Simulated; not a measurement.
# Co3HoB2, a composed functional: a self-consistent calculation at fixed positions

Program: an electronic-structure code (development build), plane waves with its own PAW datasets. The cell is a known structure type with other elements put in, at an estimated volume. It was generated, and needn't be a real material.

## Input

Lengths are in Å, energies in eV and positions fractional. Keys for the starting density, mixing and convergence are left out.

```yaml
crystal:
  lattice:
    - [5.11222219, 0.0, 0.0]
    - [-2.55611059, 4.42731731, 0.0]
    - [0.0, 0.0, 3.09707321]
  atoms:
    - { symbol: Co, position: [0.5, 0.0, 0.5] }
    - { symbol: Co, position: [0.5, 0.5, 0.5] }
    - { symbol: Co, position: [0.0, 0.5, 0.5] }
    - { symbol: Ho, position: [0.0, 0.0, 0.0] }
    - { symbol: B, position: [0.3333, 0.6667, 0.0] }
    - { symbol: B, position: [0.6666, 0.3333, 0.0] }
kpoints:
  mp_grid: { grid: [4, 4, 6], shift: [0.0, 0.0, 0.0] }
magnetization:
  spin_polarized: false
scf:
  occupations: { method: fermi_dirac, width: 0.1123 }
  lower_state_search: "off"
hamiltonian:
  pseudopotentials: { kind: paw }
  xc:
    exchange: { pbe: { weight: 1.0, kappa: 1.147, mu: 0.1719 } }
    correlation: { pbe: { weight: 1.0, beta: 0.0551 } }
basis:
  ecutwfc: 420
```

## Result

- Free energy: -26916.2915 eV per cell, -4486.0486 eV per atom (its zero depends on the PAW datasets)
- Energy extrapolated to zero smearing: -26915.8280 eV per cell
- Valence electrons: 78
- k-points at the start of the run: 28
- Spin: not polarised

Electrons near each atom are the smooth valence density's integral over a sphere (radii in Å: Co 1.39, Ho 1.40, B 1.15). The spheres may overlap, only waves up to 11 Å⁻¹ are summed, and the values aren't ionic charges.

| Atom | Electrons |
|---|---|
| Co 1 | 17.08 |
| Co 2 | 17.08 |
| Co 3 | 17.08 |
| Ho 4 | 18.98 |
| B 5 | 2.80 |
| B 6 | 2.80 |

Long-wave Fourier components of the smooth valence density, as its integral over the cell times exp(-iG·r), in electrons:

| h k l | d, Å | Re | Im |
|---|---|---|---|
| 0 1 0 | 4.427 | -0.02 | 0.00 |
| 1 0 0 | 4.427 | -0.02 | 0.00 |
| 1 -1 0 | 4.427 | -0.02 | 0.00 |
| 0 0 1 | 3.097 | -21.7 | 0.00 |
| 1 1 0 | 2.556 | 2.38 | 0.00 |
| 1 -2 0 | 2.556 | 2.38 | 0.00 |
| 2 -1 0 | 2.556 | 2.38 | 0.00 |
| 0 1 1 | 2.538 | 22.4 | 0.00 |
| 0 1 -1 | 2.538 | 22.4 | 0.00 |
| 1 0 1 | 2.538 | 22.4 | 0.00 |
| 1 0 -1 | 2.538 | 22.4 | 0.00 |
| 1 -1 1 | 2.538 | 22.4 | 0.00 |
| 1 -1 -1 | 2.538 | 22.4 | 0.00 |
| 0 2 0 | 2.214 | 40.8 | 0.00 |

This state isn't known to be the ground state.
